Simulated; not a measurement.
# Os2F10Ca2, r2SCAN: a self-consistent calculation at fixed positions

Program: an electronic-structure code (development build), plane waves with its own PAW datasets. The cell is disordered. It was generated, and needn't be a real material.

## Input

Lengths are in Å, energies in eV and positions fractional. Keys for the starting density, mixing and convergence are left out.

```yaml
crystal:
  lattice:
    - [6.469685, 0.493455, -0.195793]
    - [-0.840524, 7.035222, 0.134695]
    - [-0.561374, -0.289347, 4.433859]
  atoms:
    - { symbol: Os, position: [0.192256, 0.001655, 0.305] }
    - { symbol: Os, position: [0.832875, 0.312834, 0.245901] }
    - { symbol: F, position: [0.265466, 0.148772, 0.820337] }
    - { symbol: F, position: [0.801093, 0.582491, 0.910192] }
    - { symbol: F, position: [0.500649, 0.126773, 0.109408] }
    - { symbol: F, position: [0.62278, 0.449441, 0.603304] }
    - { symbol: Ca, position: [0.750218, 0.783434, 0.409616] }
    - { symbol: Ca, position: [0.331126, 0.684667, 0.812191] }
    - { symbol: F, position: [0.081005, 0.593831, 0.269693] }
    - { symbol: F, position: [0.476327, 0.335546, 0.873258] }
    - { symbol: F, position: [0.010079, 0.019075, 0.785259] }
    - { symbol: F, position: [0.51443, 0.129377, 0.627995] }
    - { symbol: F, position: [0.648753, 0.966806, 0.896941] }
    - { symbol: F, position: [0.137336, 0.376432, 0.993815] }
kpoints:
  mp_grid: { grid: [3, 3, 4], shift: [0.0, 0.5, 0.0] }
magnetization:
  spin_polarized: false
scf:
  occupations: { method: cold, width: 0.2742 }
  lower_state_search: "off"
hamiltonian:
  pseudopotentials: { kind: paw }
  xc: r2scan
basis:
  ecutwfc: 500
```

## Result

- Free energy: -34508.7675 eV per cell, -2464.9120 eV per atom (its zero depends on the PAW datasets)
- Energy extrapolated to zero smearing: -34508.7650 eV per cell
- Valence electrons: 122
- k-points at the start of the run: 19
- Spin: not polarised

Electrons near each atom are the smooth valence density's integral over a sphere (radii in Å: Os 1.40, F 0.96, Ca 1.40). The spheres may overlap, only waves up to 11 Å⁻¹ are summed, and the values aren't ionic charges.

| Atom | Electrons |
|---|---|
| Os 1 | 14.07 |
| Os 2 | 13.87 |
| F 3 | 6.59 |
| F 4 | 6.68 |
| F 5 | 6.63 |
| F 6 | 6.62 |
| Ca 7 | 8.22 |
| Ca 8 | 8.19 |
| F 9 | 6.63 |
| F 10 | 6.59 |
| F 11 | 6.62 |
| F 12 | 6.60 |
| F 13 | 6.66 |
| F 14 | 6.60 |

Long-wave Fourier components of the smooth valence density, as its integral over the cell times exp(-iG·r), in electrons:

| h k l | d, Å | Re | Im |
|---|---|---|---|
| 0 1 0 | 7.075 | 7.56 | -17.1 |
| 1 0 0 | 6.401 | -2.48 | 0.77 |
| 1 -1 0 | 4.866 | -3.54 | -20.4 |
| 1 1 0 | 4.635 | -6.46 | -5.77 |
| 0 0 1 | 4.418 | 12.7 | 1.31 |
| 1 0 -1 | 3.946 | -3.71 | 14.2 |
| 0 1 -1 | 3.813 | -2.95 | -8.90 |
| 0 1 1 | 3.685 | -4.37 | -8.72 |
| 0 2 0 | 3.537 | 9.48 | -6.88 |
| 1 1 -1 | 3.451 | -0.54 | 3.19 |
| 1 -1 -1 | 3.440 | -1.45 | -9.69 |
| 1 0 1 | 3.389 | 2.39 | -24.8 |
| 2 0 0 | 3.200 | -8.42 | -10.1 |
| 1 -2 0 | 3.162 | 20.7 | -10.1 |

This state isn't known to be the ground state.
